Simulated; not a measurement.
# Cu2TmAl, r2SCAN +U: a self-consistent calculation at fixed positions

Program: an electronic-structure code (development build), plane waves with its own PAW datasets. The cell is a known structure type with other elements put in, then strained and with its atoms displaced. It was generated, and needn't be a real material.

## Input

Lengths are in Å, energies in eV and positions fractional. Keys for the starting density, mixing and convergence are left out.

```yaml
crystal:
  lattice:
    - [0.049997, 3.117036, 3.163538]
    - [3.07579, 0.038469, 3.175065]
    - [3.094994, 3.147768, 0.019265]
  symmetry: { detect: false, time_reversal: true }
  atoms:
    - { symbol: Cu, position: [0.178117, 0.27597, 0.331467] }
    - { symbol: Cu, position: [0.752502, 0.742439, 0.792156] }
    - { symbol: Tm, position: [0.467806, 0.463816, 0.531361] }
    - { symbol: Al, position: [0.032416, 0.933467, 0.029312] }
kpoints:
  mp_grid: { grid: [5, 5, 5], shift: [0.5, 0.0, 0.0] }
magnetization:
  spin_polarized: false
scf:
  occupations: { method: fermi_dirac }
hamiltonian:
  pseudopotentials: { kind: paw }
  xc: r2scan
  hubbard: { projectors: atomic, sites: [{ species: Tm, l: f, u_eff: 6.0 }] }
basis:
  ecutwfc: 500
```

## Result

- Free energy: -26723.5476 eV per cell, -6680.8869 eV per atom (its zero depends on the PAW datasets)
- Energy extrapolated to zero smearing: -26723.4900 eV per cell
- Valence electrons: 64
- k-points at the start of the run: 63
- Spin: not polarised

Electrons near each atom are the smooth valence density's integral over a sphere (radii in Å: Cu 1.40, Tm 1.40, Al 1.40). The spheres may overlap, only waves up to 11 Å⁻¹ are summed, and the values aren't ionic charges.

| Atom | Electrons |
|---|---|
| Cu 1 | 18.88 |
| Cu 2 | 18.86 |
| Tm 3 | 21.17 |
| Al 4 | 2.31 |

Eigenvalues of the Hubbard occupation matrices (for one spin):

- Tm 3 4f: 0.14 1.00 1.00 1.00 1.00 1.00 1.00

Long-wave Fourier components of the smooth valence density, as its integral over the cell times exp(-iG·r), in electrons:

| h k l | d, Å | Re | Im |
|---|---|---|---|
| 1 1 1 | 3.633 | -16.0 | -3.94 |
| 0 0 1 | 3.604 | -19.6 | 4.68 |
| 0 1 0 | 3.573 | -19.2 | -3.28 |
| 1 0 0 | 3.555 | -8.81 | -2.10 |
| 1 1 0 | 3.159 | -13.9 | 2.16 |
| 1 0 1 | 3.113 | -12.5 | 4.84 |
| 0 1 1 | 3.060 | -9.48 | 13.1 |
| 2 1 1 | 2.220 | 35.2 | 5.04 |
| 0 1 -1 | 2.215 | 34.6 | 13.1 |
| 1 2 1 | 2.209 | 34.5 | -1.33 |
| 1 1 2 | 2.207 | 32.2 | -13.6 |
| 1 0 -1 | 2.187 | 30.1 | 17.8 |
| 1 -1 0 | 2.158 | 34.0 | 5.92 |
| 2 2 1 | 1.907 | -5.94 | -6.97 |

This state isn't known to be the ground state.
